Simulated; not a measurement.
# ReBa2O6Ca, PBE: a self-consistent calculation at fixed positions

Program: an electronic-structure code (development build), plane waves with its own PAW datasets. The cell is strained, with displaced atoms. It was generated, and needn't be a real material.

## Input

Lengths are in Å, energies in eV and positions fractional. Keys for the starting density, mixing and convergence are left out.

```yaml
crystal:
  lattice:
    - [-0.001638, 5.937934, -0.019901]
    - [5.895094, -0.001638, 0.006764]
    - [2.941923, 2.982282, -4.186445]
  atoms:
    - { symbol: Re, position: [0.052682, 0.024722, 0.968255] }
    - { symbol: Ba, position: [0.762872, 0.27715, 0.471767] }
    - { symbol: Ba, position: [0.257792, 0.743898, 0.514192] }
    - { symbol: O, position: [0.228796, 0.227206, 0.005407] }
    - { symbol: O, position: [0.234433, 0.772277, 0.971444] }
    - { symbol: O, position: [0.701971, 0.800243, 0.045953] }
    - { symbol: O, position: [0.791771, 0.255719, 0.981866] }
    - { symbol: O, position: [0.229125, 0.221708, 0.536578] }
    - { symbol: O, position: [0.770575, 0.765605, 0.479577] }
    - { symbol: Ca, position: [0.499048, 0.494407, 0.001712] }
kpoints:
  mp_grid: { grid: [4, 4, 4], shift: [0.0, 0.0, 0.0] }
magnetization:
  spin_polarized: false
scf:
  occupations: { method: fermi_dirac }
  lower_state_search: "off"
hamiltonian:
  pseudopotentials: { kind: paw }
  xc: pbe
basis:
  ecutwfc: 420
```

## Result

- Free energy: -27997.4468 eV per cell, -2799.7447 eV per atom (its zero depends on the PAW datasets)
- Energy extrapolated to zero smearing: -27997.3644 eV per cell
- Valence electrons: 81
- k-points at the start of the run: 36
- Spin: not polarised

Electrons near each atom are the smooth valence density's integral over a sphere (radii in Å: Re 1.40, Ba 1.40, O 0.95, Ca 1.40). The spheres may overlap, only waves up to 11 Å⁻¹ are summed, and the values aren't ionic charges.

| Atom | Electrons |
|---|---|
| Re 1 | 14.81 |
| Ba 2 | 7.37 |
| Ba 3 | 7.42 |
| O 4 | 5.84 |
| O 5 | 5.77 |
| O 6 | 5.62 |
| O 7 | 5.66 |
| O 8 | 5.78 |
| O 9 | 5.63 |
| Ca 10 | 8.89 |

Long-wave Fourier components of the smooth valence density, as the integral over the cell of the density times exp(-iG·r), in electrons:

| h k l | d, Å | Re | Im |
|---|---|---|---|
| 1 0 1 | 4.856 | 8.35 | -1.16 |
| 1 0 0 | 4.826 | 5.69 | -3.74 |
| 0 1 0 | 4.823 | 6.76 | -1.94 |
| 0 1 1 | 4.812 | 7.65 | -0.71 |
| 1 -1 0 | 4.185 | 16.3 | 0.53 |
| 1 1 1 | 4.182 | 17.0 | -1.86 |
| 0 0 1 | 4.180 | 16.8 | 1.90 |
| 2 0 1 | 2.969 | 11.4 | -6.86 |
| 1 -1 1 | 2.967 | 11.4 | 0.99 |
| 1 1 2 | 2.961 | 11.8 | 2.33 |
| 1 1 0 | 2.952 | 10.4 | -7.36 |
| 1 -1 -1 | 2.948 | 9.22 | 1.53 |
| 0 2 1 | 2.947 | 12.9 | 1.87 |
| 2 -1 1 | 2.533 | -4.53 | -2.90 |

This state isn't known to be the ground state.
